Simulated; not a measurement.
# Mn2Pt2Mg2, r2SCANh: a self-consistent calculation at fixed positions

Program: an electronic-structure code (development build), plane waves with its own PAW datasets. The cell is a known structure type with other elements put in, at an estimated volume. It was generated, and needn't be a real material.

## Input

Lengths are in Å, energies in eV and positions fractional. Keys for the starting density, mixing and convergence are left out.

```yaml
crystal:
  lattice:
    - [3.964421, 0.0, 0.0]
    - [0.0, 3.964421, 0.0]
    - [0.0, 0.0, 6.542793]
  atoms:
    - { symbol: Mn, position: [0.75, 0.25, 0.5] }
    - { symbol: Mn, position: [0.25, 0.75, 0.5] }
    - { symbol: Pt, position: [0.25, 0.25, 0.7483] }
    - { symbol: Pt, position: [0.75, 0.75, 0.2517] }
    - { symbol: Mg, position: [0.25, 0.25, 0.1623] }
    - { symbol: Mg, position: [0.75, 0.75, 0.8377] }
kpoints:
  mp_grid: { grid: [3, 3, 2], shift: [0, 0, 0] }
magnetization:
  spin_polarized: false
scf:
  occupations: { method: fermi_dirac }
hamiltonian:
  pseudopotentials: { kind: paw }
  xc: r2scanh
basis:
  ecutwfc: 500
```

## Result

The hybrid ran on the mesh above. Its free energy and density were then corrected to a 5×5×3 mesh, by adding the change that an r2SCAN run showed between the two meshes.

- Free energy: -36726.9112 eV per cell, -6121.1519 eV per atom (its zero depends on the PAW datasets)
- Valence electrons: 86
- k-points at the start of the run: 6
- Spin: not polarised

Electrons near each atom are the smooth valence density's integral over a sphere (radii in Å: Mn 1.40, Pt 1.40, Mg 1.40). The spheres may overlap, only waves up to 11 Å⁻¹ are summed, and the values aren't ionic charges.

| Atom | Electrons |
|---|---|
| Mn 1 | 14.52 |
| Mn 2 | 14.52 |
| Pt 3 | 17.13 |
| Pt 4 | 17.13 |
| Mg 5 | 8.98 |
| Mg 6 | 8.98 |

Long-wave Fourier components of the smooth valence density, as its integral over the cell times exp(-iG·r), in electrons:

| h k l | d, Å | Re | Im |
|---|---|---|---|
| 0 0 1 | 6.543 | -18.3 | 0.00 |
| 0 1 1 | 3.391 | 11.4 | 0.00 |
| 0 1 -1 | 3.391 | -11.4 | 0.00 |
| 1 0 1 | 3.391 | 11.4 | 0.00 |
| 1 0 -1 | 3.391 | -11.4 | 0.00 |
| 0 0 2 | 3.271 | -8.33 | 0.00 |
| 1 1 0 | 2.803 | -14.2 | 0.00 |
| 1 -1 0 | 2.803 | 14.2 | 0.00 |
| 1 1 1 | 2.577 | -25.3 | 0.00 |
| 1 1 -1 | 2.577 | -25.3 | 0.00 |
| 1 -1 1 | 2.577 | 25.3 | 0.00 |
| 1 -1 -1 | 2.577 | 25.3 | 0.00 |
| 0 1 2 | 2.523 | -12.0 | 0.00 |
| 0 1 -2 | 2.523 | 12.0 | 0.00 |

This state isn't known to be the ground state.
